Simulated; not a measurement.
# O6Sc3, r2SCAN: a self-consistent calculation at fixed positions

Program: an electronic-structure code (development build), plane waves with its own PAW datasets. The system is an isolated atom, molecule or cluster in a periodic box.

## Input

Lengths are in Å, energies in eV and positions fractional. Keys for the starting density, mixing and convergence are left out.

```yaml
crystal:
  lattice:
    - [11.02729, 0.0, 0.0]
    - [0.0, 13.825054, 0.0]
    - [0.0, 0.0, 13.170968]
  atoms:
    - { symbol: O, position: [0.50251632, 0.501559862, 0.518188957] }
    - { symbol: Sc, position: [0.474980476, 0.383919117, 0.618555037] }
    - { symbol: Sc, position: [0.629098843, 0.597695785, 0.443759541] }
    - { symbol: O, position: [0.364534716, 0.289892638, 0.69571095] }
    - { symbol: O, position: [0.536240519, 0.525082269, 0.30428905] }
    - { symbol: Sc, position: [0.406616379, 0.42915492, 0.381821846] }
    - { symbol: O, position: [0.636557906, 0.710107362, 0.334662697] }
    - { symbol: O, position: [0.403140626, 0.317720446, 0.492845745] }
    - { symbol: O, position: [0.363442094, 0.498671533, 0.681515892] }
kpoints:
  mp_grid: { grid: [1, 1, 1], shift: [0.0, 0.0, 0.0] }
magnetization:
  spin_polarized: true
scf:
  occupations: { method: fermi_dirac }
hamiltonian:
  pseudopotentials: { kind: paw }
  xc: r2scan
basis:
  ecutwfc: 500
```

## Result

- Free energy: -9826.8007 eV per cell, -1091.8667 eV per atom (its zero depends on the PAW datasets)
- Energy extrapolated to zero smearing: -9826.7712 eV per cell
- Valence electrons: 69
- k-points at the start of the run: 1
- Spin: collinear
- Total spin moment of the cell: about 3.0 μB

Electrons near each atom are the smooth valence density's integral over a sphere (radii in Å: O 0.95, Sc 1.40). The spheres may overlap, only waves up to 11 Å⁻¹ are summed, and the values aren't ionic charges. The spin moments are the program's own, from other spheres that don't overlap.

| Atom | Electrons | Spin moment, μB |
|---|---|---|
| O 1 | 5.62 | 0.03 |
| Sc 2 | 9.77 | -0.05 |
| Sc 3 | 9.36 | -0.06 |
| O 4 | 5.35 | 0.88 |
| O 5 | 5.47 | 0.11 |
| Sc 6 | 9.34 | 0.00 |
| O 7 | 5.34 | 0.80 |
| O 8 | 5.57 | 0.04 |
| O 9 | 5.32 | 0.94 |

Long-wave Fourier components of the smooth valence density, as its integral over the cell times exp(-iG·r), in electrons:

| h k l | d, Å | Re | Im |
|---|---|---|---|
| 0 1 0 | 13.825 | -48.9 | -9.95 |
| 0 0 1 | 13.171 | -46.3 | -2.73 |
| 1 0 0 | 11.027 | -54.4 | -6.77 |
| 0 1 1 | 9.536 | 48.6 | 10.2 |
| 0 1 -1 | 9.536 | 18.5 | 3.86 |
| 1 1 0 | 8.621 | 20.2 | 14.4 |
| 1 -1 0 | 8.621 | 59.3 | -4.67 |
| 1 0 1 | 8.455 | 51.0 | 5.44 |
| 1 0 -1 | 8.455 | 23.3 | 0.23 |
| 1 1 1 | 7.213 | -32.6 | -10.0 |
| 1 1 -1 | 7.213 | 3.09 | -7.62 |
| 1 -1 1 | 7.213 | -36.7 | 0.04 |
| 1 -1 -1 | 7.213 | -43.9 | 10.6 |
| 0 2 0 | 6.912 | 13.2 | 10.1 |

This state isn't known to be the ground state.
